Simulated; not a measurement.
# Mg2Mo2N3, ωPBEh: a self-consistent calculation at fixed positions

Program: an electronic-structure code (development build), plane waves with its own PAW datasets. The cell is a crystal's, with a point defect. It was generated, and needn't be a real material.

## Input

Lengths are in Å, energies in eV and positions fractional. Keys for the starting density, mixing and convergence are left out.

```yaml
crystal:
  lattice:
    - [2.87586, -0.021017, -0.025759]
    - [-1.456126, 2.531797, -0.002089]
    - [-0.093363, -0.062646, 10.379462]
  atoms:
    - { symbol: Mg, position: [0.997665, 0.989754, 0.002312] }
    - { symbol: Mg, position: [0.007472, 0.969409, 0.503329] }
    - { symbol: Mo, position: [0.376217, 0.671224, 0.744869] }
    - { symbol: Mo, position: [0.655867, 0.325333, 0.245525] }
    - { symbol: "N", position: [0.315109, 0.647934, 0.13747] }
    - { symbol: "N", position: [0.633545, 0.315916, 0.637948] }
    - { symbol: "N", position: [0.345965, 0.665576, 0.359034] }
kpoints:
  mp_grid: { grid: [5, 5, 1], shift: [0, 0, 0] }
magnetization:
  spin_polarized: false
scf:
  occupations: { method: fermi_dirac }
hamiltonian:
  pseudopotentials: { kind: paw }
  xc: wpbeh
total_charge: 1
basis:
  ecutwfc: 420
```

## Result

The hybrid ran on the mesh above. Its free energy and density were then corrected to a 7×7×2 mesh, by adding the change that a PBE run showed between the two meshes.

- Free energy: -14932.5304 eV per cell, -2133.2186 eV per atom (its zero depends on the PAW datasets)
- Valence electrons: 62
- k-points at the start of the run: 13
- Spin: not polarised

Electrons near each atom are the smooth valence density's integral over a sphere (radii in Å: Mg 1.40, Mo 1.40, N 1.02). The spheres may overlap, only waves up to 11 Å⁻¹ are summed, and the values aren't ionic charges.

| Atom | Electrons |
|---|---|
| Mg 1 | 9.25 |
| Mg 2 | 9.48 |
| Mo 3 | 12.99 |
| Mo 4 | 13.51 |
| N 5 | 5.17 |
| N 6 | 5.16 |
| N 7 | 5.09 |

Long-wave Fourier components of the smooth valence density, as its integral over the cell times exp(-iG·r), in electrons:

| h k l | d, Å | Re | Im |
|---|---|---|---|
| 0 0 1 | 10.378 | -3.12 | -3.69 |
| 0 0 2 | 5.189 | -7.34 | -6.31 |
| 0 0 3 | 3.459 | 3.39 | -1.75 |
| 0 0 4 | 2.594 | 17.4 | 1.26 |
| 0 1 0 | 2.521 | 2.86 | 3.81 |
| 1 -1 0 | 2.514 | 4.38 | 1.16 |
| 1 0 0 | 2.482 | 0.70 | -2.30 |
| 0 1 -1 | 2.457 | 5.65 | -1.07 |
| 1 -1 -1 | 2.448 | 5.83 | 0.09 |
| 0 1 1 | 2.443 | -4.26 | 1.91 |
| 1 -1 1 | 2.438 | -4.27 | 4.91 |
| 1 0 -1 | 2.426 | -2.06 | -0.69 |
| 1 0 1 | 2.402 | 5.20 | -0.99 |
| 0 1 -2 | 2.278 | 20.2 | 0.15 |

This state isn't known to be the ground state.
